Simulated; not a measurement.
# Mn8Tl8Ge, a composed functional: a self-consistent calculation at fixed positions

Program: an electronic-structure code (development build), plane waves with its own PAW datasets. The cell is a crystal's, with a point defect. It was generated, and needn't be a real material.

## Input

Lengths are in Å, energies in eV and positions fractional. Keys for the starting density, mixing and convergence are left out.

```yaml
crystal:
  lattice:
    - [6.147069, 3.567396, 0.028138]
    - [-4.05918, 7.067474, 0.019671]
    - [0.01275, 0.023184, 5.743287]
  atoms:
    - { symbol: Mn, position: [0.010318, 0.01505, 0.006938] }
    - { symbol: Mn, position: [0.988877, 0.493356, 0.986738] }
    - { symbol: Mn, position: [0.483922, 0.756093, 0.974238] }
    - { symbol: Mn, position: [0.474362, 0.256208, 0.024823] }
    - { symbol: Mn, position: [0.009885, 0.021411, 0.49522] }
    - { symbol: Mn, position: [0.996399, 0.484484, 0.481107] }
    - { symbol: Mn, position: [0.488272, 0.747578, 0.52327] }
    - { symbol: Mn, position: [0.495056, 0.255628, 0.533306] }
    - { symbol: Tl, position: [0.169549, 0.255479, 0.232631] }
    - { symbol: Tl, position: [0.131322, 0.74665, 0.219448] }
    - { symbol: Tl, position: [0.640334, 0.989217, 0.269202] }
    - { symbol: Tl, position: [0.637495, 0.492274, 0.224692] }
    - { symbol: Tl, position: [0.323364, 0.493681, 0.824356] }
    - { symbol: Tl, position: [0.317662, 0.97091, 0.726498] }
    - { symbol: Tl, position: [0.816257, 0.268033, 0.756043] }
    - { symbol: Tl, position: [0.837982, 0.763232, 0.74956] }
    - { symbol: Ge, position: [0.826988, 0.778849, 0.11395] }
kpoints:
  mp_grid: { grid: [3, 3, 3], shift: [0.5, 0.0, 0.5] }
magnetization:
  spin_polarized: false
scf:
  occupations: { method: gaussian, width: 0.1428 }
  lower_state_search: "off"
hamiltonian:
  pseudopotentials: { kind: paw }
  xc: { exchange: { slater: 0.48, pbe: 0.52 }, correlation: vwn5 }
basis:
  ecutwfc: 420
```

## Result

- Free energy: -126148.4023 eV per cell, -7420.4943 eV per atom (its zero depends on the PAW datasets)
- Energy extrapolated to zero smearing: -126148.1462 eV per cell
- Valence electrons: 238
- k-points at the start of the run: 14
- Spin: not polarised

Electrons near each atom are the smooth valence density's integral over a sphere (radii in Å: Mn 1.40, Tl 1.40, Ge 1.40). The spheres may overlap, only waves up to 11 Å⁻¹ are summed, and the values aren't ionic charges.

| Atom | Electrons |
|---|---|
| Mn 1 | 14.52 |
| Mn 2 | 14.58 |
| Mn 3 | 14.59 |
| Mn 4 | 14.56 |
| Mn 5 | 14.32 |
| Mn 6 | 14.22 |
| Mn 7 | 14.38 |
| Mn 8 | 14.25 |
| Tl 9 | 11.60 |
| Tl 10 | 11.67 |
| Tl 11 | 11.57 |
| Tl 12 | 11.50 |
| Tl 13 | 11.56 |
| Tl 14 | 11.57 |
| Tl 15 | 11.49 |
| Tl 16 | 11.79 |
| Ge 17 | 14.15 |

Long-wave Fourier components of the smooth valence density, as its integral over the cell times exp(-iG·r), in electrons:

| h k l | d, Å | Re | Im |
|---|---|---|---|
| 0 1 0 | 8.150 | 0.33 | 9.61 |
| 1 0 0 | 7.107 | 5.61 | 4.44 |
| 0 0 1 | 5.743 | 16.8 | -5.49 |
| 1 1 0 | 5.368 | -8.78 | 2.53 |
| 1 -1 0 | 5.345 | 12.3 | -3.84 |
| 0 1 1 | 4.705 | -3.84 | 8.74 |
| 0 1 -1 | 4.684 | -9.18 | 10.4 |
| 1 0 1 | 4.484 | 9.82 | -4.97 |
| 1 0 -1 | 4.450 | -0.91 | 9.15 |
| 0 2 0 | 4.075 | -11.6 | 14.0 |
| 1 1 1 | 3.940 | 5.78 | 18.4 |
| 1 -1 1 | 3.918 | 7.48 | -13.1 |
| 1 -1 -1 | 3.907 | 16.2 | 8.73 |
| 1 1 -1 | 3.904 | -13.9 | 0.42 |

This state isn't known to be the ground state.
